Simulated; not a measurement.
# Co2O2, PBE +U: a self-consistent calculation at fixed positions

Program: an electronic-structure code (development build), plane waves with its own PAW datasets. The cell is a known structure type with other elements put in, at an estimated volume. It was generated, and needn't be a real material.

## Input

Lengths are in Å, energies in eV and positions fractional. Keys for the starting density, mixing and convergence are left out.

```yaml
crystal:
  lattice:
    - [4.2691357, 2.13456785, 2.13456785]
    - [2.13456785, 4.2691357, 2.13456785]
    - [2.13456785, 2.13456785, 4.2691357]
  atoms:
    - { symbol: Co, position: [0.0, 0.0, 0.0], spin: 3.0 }
    - { symbol: Co, position: [0.5, 0.5, 0.5], spin: -3.0 }
    - { symbol: O, position: [0.25, 0.25, 0.25] }
    - { symbol: O, position: [0.75, 0.75, 0.75] }
kpoints:
  mp_grid: { grid: [7, 7, 7], shift: [0.0, 0.0, 0.0] }
magnetization:
  spin_polarized: true
scf:
  occupations: { method: gaussian, width: 0.0573 }
hamiltonian:
  pseudopotentials: { kind: paw }
  xc: pbe
  hubbard:
    projectors: all-electron-ortho-atomic
    sites: [{ species: Co, l: d, u_eff: 3.06 }]
basis:
  ecutwfc: 420
```

## Result

- Free energy: -11383.0797 eV per cell, -2845.7699 eV per atom (its zero depends on the PAW datasets)
- Energy extrapolated to zero smearing: -11383.0797 eV per cell
- Valence electrons: 46
- k-points at the start of the run: 44
- Spin: collinear
- Total spin moment of the cell: about 0.0 μB

Electrons near each atom are the smooth valence density's integral over a sphere (radii in Å: Co 1.39, O 0.95). The spheres may overlap, only waves up to 11 Å⁻¹ are summed, and the values aren't ionic charges. The spin moments are the program's own, from other spheres that don't overlap.

| Atom | Electrons | Spin moment, μB |
|---|---|---|
| Co 1 | 16.37 | 2.52 |
| Co 2 | 16.37 | -2.52 |
| O 3 | 5.70 | 0.00 |
| O 4 | 5.70 | 0.00 |

Long-wave Fourier components of the smooth valence density, as its integral over the cell times exp(-iG·r), in electrons:

| h k l | d, Å | Re | Im |
|---|---|---|---|
| 0 1 1 | 2.465 | 14.6 | 0.00 |
| 1 0 1 | 2.465 | 14.6 | 0.00 |
| 1 1 0 | 2.465 | 14.6 | 0.00 |
| 2 2 2 | 2.465 | 14.7 | 0.00 |
| 1 1 2 | 2.135 | 26.8 | 0.00 |
| 1 2 1 | 2.135 | 26.8 | 0.00 |
| 2 1 1 | 2.135 | 26.8 | 0.00 |
| 2 3 3 | 1.509 | 18.2 | 0.00 |
| 0 1 -1 | 1.509 | 17.9 | 0.00 |
| 1 0 -1 | 1.509 | 17.9 | 0.00 |
| 1 -1 0 | 1.509 | 17.9 | 0.00 |
| 3 2 3 | 1.509 | 18.2 | 0.00 |
| 3 3 2 | 1.509 | 18.2 | 0.00 |
| 2 1 3 | 1.287 | 9.17 | 0.00 |

This state isn't known to be the ground state.
